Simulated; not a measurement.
# Cu4Pt2, r2SCAN: a self-consistent calculation at fixed positions

Program: an electronic-structure code (development build), plane waves with its own PAW datasets. The cell is a known structure type with other elements put in, at an estimated volume. It was generated, and needn't be a real material.

## Input

Lengths are in Å, energies in eV and positions fractional. Keys for the starting density, mixing and convergence are left out.

```yaml
crystal:
  lattice:
    - [0.0, 3.436134, 3.436134]
    - [3.436134, 0.0, 3.436134]
    - [3.436134, 3.436134, 0.0]
  atoms:
    - { symbol: Cu, position: [0.625, 0.625, 0.625] }
    - { symbol: Cu, position: [0.125, 0.625, 0.625] }
    - { symbol: Cu, position: [0.625, 0.625, 0.125] }
    - { symbol: Cu, position: [0.625, 0.125, 0.625] }
    - { symbol: Pt, position: [0.0, 0.0, 0.0] }
    - { symbol: Pt, position: [0.25, 0.25, 0.25] }
kpoints:
  mp_grid: { grid: [5, 5, 5], shift: [0.0, 0.0, 0.0] }
magnetization:
  spin_polarized: false
scf:
  occupations: { method: fermi_dirac }
  lower_state_search: "off"
hamiltonian:
  pseudopotentials: { kind: paw }
  xc: r2scan
basis:
  ecutwfc: 500
```

## Result

- Free energy: -51598.7798 eV per cell, -8599.7966 eV per atom (its zero depends on the PAW datasets)
- Energy extrapolated to zero smearing: -51598.7502 eV per cell
- Valence electrons: 112
- k-points at the start of the run: 10
- Spin: not polarised

Electrons near each atom are the smooth valence density's integral over a sphere (radii in Å: Cu 1.40, Pt 1.40). The spheres may overlap, only waves up to 11 Å⁻¹ are summed, and the values aren't ionic charges.

| Atom | Electrons |
|---|---|
| Cu 1 | 18.89 |
| Cu 2 | 18.89 |
| Cu 3 | 18.89 |
| Cu 4 | 18.89 |
| Pt 5 | 16.76 |
| Pt 6 | 16.76 |

Long-wave Fourier components of the smooth valence density, as its integral over the cell times exp(-iG·r), in electrons:

| h k l | d, Å | Re | Im |
|---|---|---|---|
| 0 0 1 | 3.968 | -9.48 | 9.48 |
| 0 1 0 | 3.968 | -9.48 | 9.48 |
| 1 0 0 | 3.968 | -9.48 | 9.48 |
| 1 1 1 | 3.968 | -9.48 | -9.48 |
| 0 1 -1 | 2.430 | 17.2 | 0.00 |
| 1 0 -1 | 2.430 | 17.2 | 0.00 |
| 1 1 2 | 2.430 | 17.2 | 0.00 |
| 1 2 1 | 2.430 | 17.2 | 0.00 |
| 1 -1 0 | 2.430 | 17.2 | 0.00 |
| 2 1 1 | 2.430 | 17.2 | 0.00 |
| 1 1 -1 | 2.072 | 23.3 | -23.3 |
| 1 2 0 | 2.072 | 23.3 | 23.3 |
| 2 1 0 | 2.072 | 23.3 | 23.3 |
| 2 2 1 | 2.072 | 23.3 | -23.3 |

This state isn't known to be the ground state.
